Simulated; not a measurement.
# F5Be2K, PBE: a self-consistent calculation at fixed positions

Program: an electronic-structure code (development build), plane waves with its own PAW datasets. The cell is a known structure type with other elements put in, then strained and with its atoms displaced. It was generated, and needn't be a real material.

## Input

Lengths are in Å, energies in eV and positions fractional. Keys for the starting density, mixing and convergence are left out.

```yaml
crystal:
  lattice:
    - [3.86923, 2.247607, -0.032558]
    - [4.039323, -2.474905, -0.096729]
    - [0.20597, -0.12063, -6.198092]
  atoms:
    - { symbol: F, position: [0.341217, 0.291701, 0.201029] }
    - { symbol: F, position: [0.583814, 0.918341, 0.4827] }
    - { symbol: Be, position: [0.696601, 0.611907, 0.598491] }
    - { symbol: F, position: [0.650546, 0.674674, 0.830222] }
    - { symbol: F, position: [0.025131, 0.344481, 0.53444] }
    - { symbol: Be, position: [0.367022, 0.272451, 0.439799] }
    - { symbol: F, position: [0.429206, 0.482164, 0.552468] }
    - { symbol: K, position: [0.019786, 0.985939, 0.989633] }
kpoints:
  mp_grid: { grid: [5, 4, 3], shift: [0.0, 0.0, 0.0] }
magnetization:
  spin_polarized: false
scf:
  occupations: { method: fermi_dirac }
  lower_state_search: "off"
hamiltonian:
  pseudopotentials: { kind: paw }
  xc: pbe
basis:
  ecutwfc: 420
```

## Result

- Free energy: -5775.6620 eV per cell, -721.9577 eV per atom (its zero depends on the PAW datasets)
- Energy extrapolated to zero smearing: -5775.6620 eV per cell
- Valence electrons: 48
- k-points at the start of the run: 31
- Spin: not polarised

Electrons near each atom are the smooth valence density's integral over a sphere (radii in Å: F 0.96, Be 1.31, K 1.40). The spheres may overlap, only waves up to 11 Å⁻¹ are summed, and the values aren't ionic charges.

| Atom | Electrons |
|---|---|
| F 1 | 6.78 |
| F 2 | 6.89 |
| Be 3 | 7.00 |
| F 4 | 6.79 |
| F 5 | 6.88 |
| Be 6 | 7.81 |
| F 7 | 6.89 |
| K 8 | 7.78 |

Long-wave Fourier components of the smooth valence density, as the integral over the cell of the density times exp(-iG·r), in electrons:

| h k l | d, Å | Re | Im |
|---|---|---|---|
| 0 0 1 | 6.192 | -8.98 | 3.10 |
| 0 1 0 | 4.164 | -3.25 | -3.04 |
| 1 1 0 | 3.943 | -6.81 | -2.43 |
| 1 0 0 | 3.938 | -6.51 | -1.33 |
| 0 1 1 | 3.543 | -1.04 | 0.16 |
| 1 1 1 | 3.401 | 17.9 | 2.97 |
| 0 1 -1 | 3.374 | 16.8 | 7.92 |
| 1 0 -1 | 3.326 | 15.7 | -0.06 |
| 1 0 1 | 3.320 | -0.27 | 0.94 |
| 1 1 -1 | 3.256 | -0.64 | -3.35 |
| 0 0 2 | 3.096 | 13.1 | -2.52 |
| 0 1 2 | 2.550 | -4.65 | 4.68 |
| 1 1 2 | 2.494 | 8.87 | -3.51 |
| 1 0 -2 | 2.436 | 11.6 | 1.34 |

This state isn't known to be the ground state.
